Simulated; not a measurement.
# Zn12Fe, r2SCAN: a self-consistent calculation at fixed positions

Program: an electronic-structure code (development build), plane waves with its own PAW datasets. The cell is a known structure type with other elements put in, at an estimated volume. It was generated, and needn't be a real material.

## Input

Lengths are in Å, energies in eV and positions fractional. Keys for the starting density, mixing and convergence are left out.

```yaml
crystal:
  lattice:
    - [0.0, 0.0, 5.130905]
    - [4.399202, -4.399202, 2.565453]
    - [4.399202, 4.399202, -2.565453]
  atoms:
    - { symbol: Zn, position: [0.5, 0.0, 0.5] }
    - { symbol: Zn, position: [0.5, 0.5, 0.0] }
    - { symbol: Zn, position: [0.0, 0.0, 0.5] }
    - { symbol: Zn, position: [0.0, 0.5, 0.0] }
    - { symbol: Fe, position: [0.0, 0.0, 0.0] }
    - { symbol: Zn, position: [0.0, 0.361, 0.361] }
    - { symbol: Zn, position: [0.361, 0.639, 0.361] }
    - { symbol: Zn, position: [0.0, 0.639, 0.639] }
    - { symbol: Zn, position: [0.639, 0.361, 0.639] }
    - { symbol: Zn, position: [0.5, 0.777, 0.777] }
    - { symbol: Zn, position: [0.277, 0.223, 0.777] }
    - { symbol: Zn, position: [0.5, 0.223, 0.223] }
    - { symbol: Zn, position: [0.723, 0.777, 0.223] }
kpoints:
  mp_grid: { grid: [4, 3, 3], shift: [0.0, 0.0, 0.0] }
magnetization:
  spin_polarized: false
scf:
  occupations: { method: tetrahedron }
  lower_state_search: "off"
hamiltonian:
  pseudopotentials: { kind: paw }
  xc: r2scan
basis:
  ecutwfc: 500
```

## Result

- Free energy: -44390.2451 eV per cell, -3414.6342 eV per atom (its zero depends on the PAW datasets)
- Valence electrons: 160
- k-points at the start of the run: 14
- Spin: not polarised

Electrons near each atom are the smooth valence density's integral over a sphere (radii in Å: Zn 1.40, Fe 1.40). The spheres may overlap, only waves up to 11 Å⁻¹ are summed, and the values aren't ionic charges.

| Atom | Electrons |
|---|---|
| Zn 1 | 11.49 |
| Zn 2 | 11.49 |
| Zn 3 | 11.49 |
| Zn 4 | 11.49 |
| Fe 5 | 15.01 |
| Zn 6 | 11.28 |
| Zn 7 | 11.28 |
| Zn 8 | 11.28 |
| Zn 9 | 11.28 |
| Zn 10 | 11.35 |
| Zn 11 | 11.35 |
| Zn 12 | 11.35 |
| Zn 13 | 11.35 |

Long-wave Fourier components of the smooth valence density, as its integral over the cell times exp(-iG·r), in electrons:

| h k l | d, Å | Re | Im |
|---|---|---|---|
| 0 0 1 | 6.221 | -5.91 | 0.00 |
| 0 1 0 | 6.221 | -5.91 | 0.00 |
| 1 0 0 | 4.432 | -2.66 | 0.00 |
| 1 0 -1 | 4.432 | -2.67 | 0.00 |
| 1 1 0 | 4.432 | -2.67 | 0.00 |
| 1 1 -1 | 4.432 | -2.67 | 0.00 |
| 0 1 1 | 4.399 | -8.75 | 0.00 |
| 0 1 -1 | 4.399 | -8.75 | 0.00 |
| 1 0 1 | 3.122 | 10.9 | 0.00 |
| 1 1 -2 | 3.122 | 11.0 | 0.00 |
| 1 2 -1 | 3.122 | 11.0 | 0.00 |
| 1 -1 0 | 3.122 | 10.9 | 0.00 |
| 1 0 -2 | 3.122 | 10.9 | 0.00 |
| 1 1 1 | 3.122 | 11.0 | 0.00 |

This state isn't known to be the ground state.
